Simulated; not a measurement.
# Sc2OsCl6, PBE: a self-consistent calculation at fixed positions

Program: an electronic-structure code (development build), plane waves with its own PAW datasets. The cell is a known structure type with other elements put in, then strained and with its atoms displaced. It was generated, and needn't be a real material.

## Input

Lengths are in Å, energies in eV and positions fractional. Keys for the starting density, mixing and convergence are left out.

```yaml
crystal:
  lattice:
    - [-0.011544, 4.867993, 4.839497]
    - [4.567459, 0.128979, 4.698974]
    - [4.693099, 4.853111, 0.003338]
  atoms:
    - { symbol: Sc, position: [0.25251, 0.246212, 0.258151] }
    - { symbol: Sc, position: [0.764694, 0.730419, 0.739638] }
    - { symbol: Os, position: [0.0058, 0.000699, 0.009361] }
    - { symbol: Cl, position: [0.770898, 0.241019, 0.229047] }
    - { symbol: Cl, position: [0.230459, 0.775803, 0.237102] }
    - { symbol: Cl, position: [0.246004, 0.755316, 0.74685] }
    - { symbol: Cl, position: [0.733038, 0.243073, 0.751811] }
    - { symbol: Cl, position: [0.240597, 0.243105, 0.747999] }
    - { symbol: Cl, position: [0.760083, 0.768255, 0.230346] }
kpoints:
  mp_grid: { grid: [3, 4, 3], shift: [0.0, 0.0, 0.5] }
magnetization:
  spin_polarized: false
scf:
  occupations: { method: fermi_dirac }
  lower_state_search: "off"
hamiltonian:
  pseudopotentials: { kind: paw }
  xc: pbe
basis:
  ecutwfc: 420
```

## Result

- Free energy: -22137.7852 eV per cell, -2459.7539 eV per atom (its zero depends on the PAW datasets)
- Energy extrapolated to zero smearing: -22137.5730 eV per cell
- Valence electrons: 80
- k-points at the start of the run: 19
- Spin: not polarised

Electrons near each atom are the smooth valence density's integral over a sphere (radii in Å: Sc 1.40, Os 1.40, Cl 1.28). The spheres may overlap, only waves up to 11 Å⁻¹ are summed, and the values aren't ionic charges.

| Atom | Electrons |
|---|---|
| Sc 1 | 9.13 |
| Sc 2 | 9.13 |
| Os 3 | 15.48 |
| Cl 4 | 6.44 |
| Cl 5 | 6.39 |
| Cl 6 | 6.27 |
| Cl 7 | 6.19 |
| Cl 8 | 6.31 |
| Cl 9 | 6.30 |

Long-wave Fourier components of the smooth valence density, as its integral over the cell times exp(-iG·r), in electrons:

| h k l | d, Å | Re | Im |
|---|---|---|---|
| 1 0 0 | 5.525 | 15.7 | -0.55 |
| 0 0 1 | 5.507 | 14.0 | -0.64 |
| 1 1 1 | 5.506 | 15.1 | -1.26 |
| 0 1 0 | 5.312 | 14.8 | -0.22 |
| 1 0 1 | 4.793 | 6.87 | -1.04 |
| 1 1 0 | 4.764 | 6.80 | -0.29 |
| 0 1 1 | 4.633 | 6.81 | -2.94 |
| 2 1 1 | 3.432 | 15.9 | -3.93 |
| 1 1 2 | 3.374 | 15.4 | -2.32 |
| 1 0 -1 | 3.372 | 15.7 | 1.65 |
| 0 1 -1 | 3.329 | 15.7 | 2.55 |
| 1 -1 0 | 3.291 | 15.4 | -2.67 |
| 1 2 1 | 3.273 | 15.1 | 0.23 |
| 2 1 2 | 2.916 | 8.24 | -1.65 |

This state isn't known to be the ground state.
